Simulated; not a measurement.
# Cr2O2Br2, PBE: a self-consistent calculation at fixed positions

Program: an electronic-structure code (development build), plane waves with its own PAW datasets. The cell is strained, with displaced atoms. It was generated, and needn't be a real material.

## Input

Lengths are in Å, energies in eV and positions fractional. Keys for the starting density, mixing and convergence are left out.

```yaml
crystal:
  lattice:
    - [3.881774, -0.000916, -0.029508]
    - [-0.000766, 3.216286, -0.021566]
    - [-0.06386, -0.055783, 8.557333]
  atoms:
    - { symbol: Cr, position: [0.25885, 0.259218, 0.099862] }
    - { symbol: Cr, position: [0.753478, 0.755744, 0.89921] }
    - { symbol: O, position: [0.256812, 0.751706, 0.962761] }
    - { symbol: O, position: [0.769938, 0.267783, 0.030929] }
    - { symbol: Br, position: [0.239321, 0.757258, 0.324064] }
    - { symbol: Br, position: [0.763031, 0.259026, 0.682391] }
kpoints:
  mp_grid: { grid: [5, 6, 2], shift: [0.5, 0.5, 0.0] }
magnetization:
  spin_polarized: false
scf:
  occupations: { method: fermi_dirac }
  lower_state_search: "off"
hamiltonian:
  pseudopotentials: { kind: paw }
  xc: pbe
basis:
  ecutwfc: 420
```

## Result

- Free energy: -13457.2502 eV per cell, -2242.8750 eV per atom (its zero depends on the PAW datasets)
- Energy extrapolated to zero smearing: -13457.0234 eV per cell
- Valence electrons: 54
- k-points at the start of the run: 30
- Spin: not polarised

Electrons near each atom are the smooth valence density's integral over a sphere (radii in Å: Cr 1.40, O 0.95, Br 1.40). The spheres may overlap, only waves up to 11 Å⁻¹ are summed, and the values aren't ionic charges.

| Atom | Electrons |
|---|---|
| Cr 1 | 13.76 |
| Cr 2 | 13.90 |
| O 3 | 5.72 |
| O 4 | 5.73 |
| Br 5 | 6.11 |
| Br 6 | 6.14 |

Long-wave Fourier components of the smooth valence density, as its integral over the cell times exp(-iG·r), in electrons:

| h k l | d, Å | Re | Im |
|---|---|---|---|
| 0 0 1 | 8.556 | 27.1 | 0.39 |
| 0 0 2 | 4.278 | 10.4 | 0.67 |
| 1 0 0 | 3.881 | 0.67 | -0.03 |
| 1 0 -1 | 3.555 | 16.5 | -0.23 |
| 1 0 1 | 3.515 | -16.6 | 0.46 |
| 0 1 0 | 3.216 | -0.73 | 0.05 |
| 0 1 -1 | 3.024 | 7.05 | -0.49 |
| 0 1 1 | 2.997 | -8.27 | 0.22 |
| 1 0 -2 | 2.896 | 9.71 | -0.50 |
| 1 0 2 | 2.853 | -9.73 | 0.20 |
| 0 0 3 | 2.852 | 6.21 | 0.05 |
| 0 1 -2 | 2.587 | 22.0 | -1.18 |
| 0 1 2 | 2.554 | -22.5 | 1.00 |
| 1 -1 0 | 2.477 | 4.93 | 0.16 |

This state isn't known to be the ground state.
